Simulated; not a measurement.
# Se4Cu2O10, a composed functional: a self-consistent calculation at fixed positions

Program: an electronic-structure code (development build), plane waves with its own PAW datasets. The cell matches entry 2211417 of the Crystallography Open Database, at 1.030 times its volume per atom.

## Input

Lengths are in Å, energies in eV and positions fractional. Keys for the starting density, mixing and convergence are left out.

```yaml
crystal:
  lattice:
    - [6.25448475, 2.45894576, 0.0]
    - [6.25448475, -2.45894576, 0.0]
    - [3.01710257, 0.0, -7.48527549]
  atoms:
    - { symbol: Se, position: [0.2044, 0.0754, 0.17017] }
    - { symbol: Se, position: [0.9246, 0.7956, 0.32983] }
    - { symbol: Se, position: [0.7956, 0.9246, 0.82983] }
    - { symbol: Se, position: [0.0754, 0.2044, 0.67017] }
    - { symbol: Cu, position: [0.5, 0.5, 0.5] }
    - { symbol: Cu, position: [0.5, 0.5, 0.0] }
    - { symbol: O, position: [0.882, 0.118, 0.25] }
    - { symbol: O, position: [0.118, 0.882, 0.75] }
    - { symbol: O, position: [0.4009, 0.8503, 0.3407] }
    - { symbol: O, position: [0.1497, 0.5991, 0.1593] }
    - { symbol: O, position: [0.5991, 0.1497, 0.6593] }
    - { symbol: O, position: [0.8503, 0.4009, 0.8407] }
    - { symbol: O, position: [0.3987, 0.8537, 0.0126] }
    - { symbol: O, position: [0.1463, 0.6013, 0.4874] }
    - { symbol: O, position: [0.6013, 0.1463, 0.9874] }
    - { symbol: O, position: [0.8537, 0.3987, 0.5126] }
kpoints:
  mp_grid: { grid: [4, 4, 3], shift: [0.0, 0.0, 0.5] }
magnetization:
  spin_polarized: false
scf:
  occupations: { method: fermi_dirac }
  lower_state_search: "off"
hamiltonian:
  pseudopotentials: { kind: paw }
  xc: { exchange: b88, correlation: pbe }
basis:
  ecutwfc: 420
```

## Result

- Free energy: -40860.7330 eV per cell, -2553.7958 eV per atom (its zero depends on the PAW datasets)
- Energy extrapolated to zero smearing: -40860.6571 eV per cell
- Valence electrons: 162
- k-points at the start of the run: 17
- Spin: not polarised

Electrons near each atom are the smooth valence density's integral over a sphere (radii in Å: Se 1.40, Cu 1.40, O 0.95). The spheres may overlap, only waves up to 11 Å⁻¹ are summed, and the values aren't ionic charges.

| Atom | Electrons |
|---|---|
| Se 1 | 16.44 |
| Se 2 | 16.44 |
| Se 3 | 16.44 |
| Se 4 | 16.44 |
| Cu 5 | 18.84 |
| Cu 6 | 18.84 |
| O 7 | 5.71 |
| O 8 | 5.71 |
| O 9 | 5.76 |
| O 10 | 5.76 |
| O 11 | 5.76 |
| O 12 | 5.76 |
| O 13 | 5.75 |
| O 14 | 5.75 |
| O 15 | 5.75 |
| O 16 | 5.75 |

Long-wave Fourier components of the smooth valence density, as its integral over the cell times exp(-iG·r), in electrons:

| h k l | d, Å | Re | Im |
|---|---|---|---|
| 1 1 0 | 5.801 | 34.9 | 0.00 |
| 0 1 0 | 4.528 | 0.47 | 0.00 |
| 1 0 0 | 4.528 | 0.47 | 0.00 |
| 0 1 1 | 4.152 | 31.2 | 0.00 |
| 1 0 1 | 4.152 | -31.2 | 0.00 |
| 1 1 2 | 3.873 | 1.51 | 0.00 |
| 0 0 2 | 3.743 | 7.31 | 0.00 |
| 0 1 -1 | 3.646 | -3.10 | 0.00 |
| 1 0 -1 | 3.646 | 3.10 | 0.00 |
| 1 2 1 | 3.159 | -21.7 | 0.00 |
| 2 1 1 | 3.159 | 21.7 | 0.00 |
| 0 1 2 | 3.117 | -78.0 | 0.00 |
| 1 0 2 | 3.117 | -78.0 | 0.00 |
| 1 2 0 | 3.040 | -53.2 | 0.00 |

This state isn't known to be the ground state.
